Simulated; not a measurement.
# Zn16S15N, PBE: a self-consistent calculation at fixed positions

Program: an electronic-structure code (development build), plane waves with its own PAW datasets. The cell is a crystal's, with a point defect. It was generated, and needn't be a real material.

## Input

Lengths are in Å, energies in eV and positions fractional. Keys for the starting density, mixing and convergence are left out.

```yaml
crystal:
  lattice:
    - [-5.39766289, 5.39766289, 5.39766289]
    - [5.39766289, -5.39766289, 5.39766289]
    - [5.39766289, 5.39766289, -5.39766289]
  atoms:
    - { symbol: Zn, position: [0.0, 0.0, 0.0] }
    - { symbol: Zn, position: [0.0, 0.25, 0.75] }
    - { symbol: Zn, position: [0.0, 0.5, 0.5] }
    - { symbol: Zn, position: [0.0, 0.75, 0.25] }
    - { symbol: Zn, position: [0.25, 0.0, 0.75] }
    - { symbol: Zn, position: [0.25, 0.25, 0.5] }
    - { symbol: Zn, position: [0.25, 0.5, 0.25] }
    - { symbol: Zn, position: [0.25, 0.75, 0.0] }
    - { symbol: Zn, position: [0.5, 0.0, 0.5] }
    - { symbol: Zn, position: [0.5, 0.25, 0.25] }
    - { symbol: Zn, position: [0.5, 0.5, 0.0] }
    - { symbol: Zn, position: [0.5, 0.75, 0.75] }
    - { symbol: Zn, position: [0.75, 0.0, 0.25] }
    - { symbol: Zn, position: [0.75, 0.25, 0.0] }
    - { symbol: Zn, position: [0.75, 0.5, 0.75] }
    - { symbol: Zn, position: [0.75, 0.75, 0.5] }
    - { symbol: S, position: [0.25, 0.25, 0.25] }
    - { symbol: S, position: [0.25, 0.5, 0.0] }
    - { symbol: S, position: [0.25, 0.75, 0.75] }
    - { symbol: S, position: [0.25, 0.0, 0.5] }
    - { symbol: S, position: [0.5, 0.25, 0.0] }
    - { symbol: S, position: [0.5, 0.5, 0.75] }
    - { symbol: S, position: [0.5, 0.75, 0.5] }
    - { symbol: S, position: [0.5, 0.0, 0.25] }
    - { symbol: S, position: [0.75, 0.25, 0.75] }
    - { symbol: S, position: [0.75, 0.5, 0.5] }
    - { symbol: S, position: [0.75, 0.75, 0.25] }
    - { symbol: S, position: [0.75, 0.0, 0.0] }
    - { symbol: S, position: [0.0, 0.25, 0.5] }
    - { symbol: S, position: [0.0, 0.5, 0.25] }
    - { symbol: S, position: [0.0, 0.75, 0.0] }
    - { symbol: "N", position: [0.0, 0.0, 0.75], spin: 1.0 }
kpoints:
  mp_grid: { grid: [3, 3, 3], shift: [0.0, 0.0, 0.0] }
magnetization:
  spin_polarized: true
scf:
  occupations: { method: gaussian, width: 0.05 }
hamiltonian:
  pseudopotentials: { kind: paw }
  xc: pbe
basis:
  ecutwfc: 420
```

## Result

- Free energy: -67040.8546 eV per cell, -2095.0267 eV per atom (its zero depends on the PAW datasets)
- Energy extrapolated to zero smearing: -67040.8510 eV per cell
- Valence electrons: 287
- k-points at the start of the run: 14 (the crystal's symmetry wasn't imposed)
- Spin: collinear

Electrons near each atom are the smooth valence density's integral over a sphere (radii in Å: Zn 1.40, S 1.32, N 1.02). The spheres may overlap, only waves up to 11 Å⁻¹ are summed, and the values aren't ionic charges. The spin moments are the program's own, from other spheres that don't overlap.

| Atom | Electrons | Spin moment, μB |
|---|---|---|
| Zn 1 | 11.33 | 0.01 |
| Zn 2 | 11.33 | 0.01 |
| Zn 3 | 11.47 | 0.00 |
| Zn 4 | 11.47 | 0.00 |
| Zn 5 | 11.33 | 0.01 |
| Zn 6 | 11.47 | 0.00 |
| Zn 7 | 11.47 | 0.00 |
| Zn 8 | 11.48 | 0.00 |
| Zn 9 | 11.48 | 0.00 |
| Zn 10 | 11.48 | 0.00 |
| Zn 11 | 11.47 | 0.00 |
| Zn 12 | 11.47 | 0.00 |
| Zn 13 | 11.48 | 0.00 |
| Zn 14 | 11.47 | 0.00 |
| Zn 15 | 11.47 | 0.00 |
| Zn 16 | 11.33 | 0.01 |
| S 17 | 5.46 | 0.01 |
| S 18 | 5.46 | 0.01 |
| S 19 | 5.46 | 0.01 |
| S 20 | 5.46 | 0.01 |
| S 21 | 5.46 | 0.01 |
| S 22 | 5.46 | 0.01 |
| S 23 | 5.46 | 0.01 |
| S 24 | 5.46 | 0.00 |
| S 25 | 5.46 | 0.01 |
| S 26 | 5.46 | 0.01 |
| S 27 | 5.46 | 0.01 |
| S 28 | 5.46 | 0.01 |
| S 29 | 5.46 | 0.01 |
| S 30 | 5.46 | 0.01 |
| S 31 | 5.46 | 0.01 |
| N 32 | 4.44 | 0.58 |

Long-wave Fourier components of the smooth valence density, as its integral over the cell times exp(-iG·r), in electrons:

| h k l | d, Å | Re | Im |
|---|---|---|---|
| 0 0 1 | 7.633 | 0.00 | -0.49 |
| 0 1 0 | 7.633 | -0.50 | 0.00 |
| 0 1 -1 | 7.633 | 0.00 | 0.49 |
| 1 0 0 | 7.633 | -0.49 | 0.00 |
| 1 0 -1 | 7.633 | 0.00 | 0.50 |
| 1 -1 0 | 7.633 | -0.49 | 0.00 |
| 1 1 -1 | 5.398 | 0.00 | 0.17 |
| 1 -1 1 | 5.398 | 0.00 | -0.08 |
| 1 -1 -1 | 5.398 | 0.00 | 0.17 |
| 0 1 1 | 4.407 | -0.01 | 0.12 |
| 0 1 -2 | 4.407 | -0.17 | -0.01 |
| 0 2 -1 | 4.407 | -0.01 | -0.12 |
| 1 0 1 | 4.407 | -0.01 | 0.17 |
| 1 0 -2 | 4.407 | -0.12 | -0.01 |

This state isn't known to be the ground state.
